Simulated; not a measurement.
# Er4Cu4Ge4, r2SCAN: a self-consistent calculation at fixed positions

Program: an electronic-structure code (development build), plane waves with its own PAW datasets. The cell is a known structure type with other elements put in, then strained and with its atoms displaced. It was generated, and needn't be a real material.

## Input

Lengths are in Å, energies in eV and positions fractional. Keys for the starting density, mixing and convergence are left out.

```yaml
crystal:
  lattice:
    - [5.976303, -0.043014, -0.003725]
    - [-0.042701, 5.935214, 0.027749]
    - [-2.393348, 0.048927, 6.767771]
  atoms:
    - { symbol: Er, position: [0.285989, 0.136803, 0.110681] }
    - { symbol: Er, position: [0.172871, 0.618218, 0.408386] }
    - { symbol: Er, position: [0.639224, 0.835836, 0.907758] }
    - { symbol: Er, position: [0.831138, 0.375511, 0.604057] }
    - { symbol: Cu, position: [0.926029, 0.082538, 0.336994] }
    - { symbol: Cu, position: [0.589535, 0.564229, 0.17824] }
    - { symbol: Cu, position: [0.065527, 0.930089, 0.714641] }
    - { symbol: Cu, position: [0.417528, 0.412489, 0.776627] }
    - { symbol: Ge, position: [0.298479, 0.115758, 0.551914] }
    - { symbol: Ge, position: [0.194597, 0.645588, 0.962048] }
    - { symbol: Ge, position: [0.713502, 0.85471, 0.437472] }
    - { symbol: Ge, position: [0.819598, 0.34535, 0.084297] }
kpoints:
  mp_grid: { grid: [3, 3, 3], shift: [0.5, 0.0, 0.0] }
magnetization:
  spin_polarized: false
scf:
  occupations: { method: fermi_dirac }
hamiltonian:
  pseudopotentials: { kind: paw }
  xc: r2scan
basis:
  ecutwfc: 500
```

## Result

- Free energy: -92127.7723 eV per cell, -7677.3144 eV per atom (its zero depends on the PAW datasets)
- Energy extrapolated to zero smearing: -92126.9969 eV per cell
- Valence electrons: 220
- k-points at the start of the run: 14
- Spin: not polarised

Electrons near each atom are the smooth valence density's integral over a sphere (radii in Å: Er 1.40, Cu 1.40, Ge 1.40). The spheres may overlap, only waves up to 11 Å⁻¹ are summed, and the values aren't ionic charges.

| Atom | Electrons |
|---|---|
| Er 1 | 19.96 |
| Er 2 | 19.99 |
| Er 3 | 19.98 |
| Er 4 | 19.96 |
| Cu 5 | 19.14 |
| Cu 6 | 18.94 |
| Cu 7 | 18.79 |
| Cu 8 | 18.65 |
| Ge 9 | 13.22 |
| Ge 10 | 13.08 |
| Ge 11 | 13.25 |
| Ge 12 | 13.23 |

Long-wave Fourier components of the smooth valence density, as its integral over the cell times exp(-iG·r), in electrons:

| h k l | d, Å | Re | Im |
|---|---|---|---|
| 0 0 1 | 6.766 | -3.52 | -1.11 |
| 0 1 0 | 5.935 | -3.09 | -0.96 |
| 1 0 0 | 5.633 | 6.33 | -2.86 |
| 1 0 -1 | 5.282 | -41.9 | 1.71 |
| 0 1 1 | 4.482 | -13.2 | 6.78 |
| 0 1 -1 | 4.441 | -6.55 | 5.04 |
| 1 -1 0 | 4.107 | 25.4 | 1.72 |
| 1 1 0 | 4.064 | 18.6 | -11.5 |
| 1 -1 -1 | 3.980 | -4.39 | -1.88 |
| 1 1 -1 | 3.913 | 5.40 | -11.7 |
| 1 0 1 | 3.756 | -21.5 | -6.01 |
| 1 0 -2 | 3.453 | 3.65 | -3.86 |
| 0 0 2 | 3.383 | 4.42 | -5.11 |
| 1 -1 1 | 3.176 | 23.2 | 1.14 |

This state isn't known to be the ground state.
